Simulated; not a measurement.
# SnPrAu, PBE: a self-consistent calculation at fixed positions

Program: an electronic-structure code (development build), plane waves with its own PAW datasets. The cell is a known structure type with other elements put in, then strained and with its atoms displaced. It was generated, and needn't be a real material.

## Input

Lengths are in Å, energies in eV and positions fractional. Keys for the starting density, mixing and convergence are left out.

```yaml
crystal:
  lattice:
    - [-0.022485, 3.532183, 3.531642]
    - [3.467889, 0.019085, 3.490072]
    - [3.421758, 3.444481, 0.065216]
  atoms:
    - { symbol: Sn, position: [0.240791, 0.263043, 0.276325] }
    - { symbol: Pr, position: [0.016682, 0.994812, 0.980219] }
    - { symbol: Au, position: [0.502586, 0.512592, 0.489803] }
kpoints:
  mp_grid: { grid: [5, 5, 5], shift: [0.0, 0.5, 0.0] }
magnetization:
  spin_polarized: false
scf:
  occupations: { method: fermi_dirac }
  lower_state_search: "off"
hamiltonian:
  pseudopotentials: { kind: paw }
  xc: pbe
basis:
  ecutwfc: 420
```

## Result

- Free energy: -26108.5821 eV per cell, -8702.8607 eV per atom (its zero depends on the PAW datasets)
- Energy extrapolated to zero smearing: -26108.3280 eV per cell
- Valence electrons: 46
- k-points at the start of the run: 63
- Spin: not polarised

Electrons near each atom are the smooth valence density's integral over a sphere (radii in Å: Sn 1.40, Pr 1.40, Au 1.40). The spheres may overlap, only waves up to 11 Å⁻¹ are summed, and the values aren't ionic charges.

| Atom | Electrons |
|---|---|
| Sn 1 | 12.47 |
| Pr 2 | 10.47 |
| Au 3 | 17.76 |

Long-wave Fourier components of the smooth valence density, as the integral over the cell of the density times exp(-iG·r), in electrons:

| h k l | d, Å | Re | Im |
|---|---|---|---|
| 1 0 0 | 4.066 | -6.06 | -10.8 |
| 1 1 1 | 4.031 | -4.69 | 10.8 |
| 0 1 0 | 4.002 | -7.41 | -8.64 |
| 0 0 1 | 3.931 | -8.30 | -9.75 |
| 1 0 1 | 3.477 | 10.7 | 1.76 |
| 1 1 0 | 3.477 | 10.6 | -1.53 |
| 0 1 1 | 3.455 | 10.8 | 3.12 |
| 2 1 1 | 2.497 | 20.6 | -1.57 |
| 1 -1 0 | 2.476 | 20.3 | 0.99 |
| 1 2 1 | 2.460 | 19.9 | -2.50 |
| 1 0 -1 | 2.442 | 19.7 | -0.18 |
| 1 1 2 | 2.427 | 19.3 | -1.29 |
| 0 1 -1 | 2.422 | 19.6 | -1.13 |
| 2 0 1 | 2.124 | -4.48 | 5.08 |

This state isn't known to be the ground state. Spin polarisation was switched off, and a magnetic state may lie much lower.
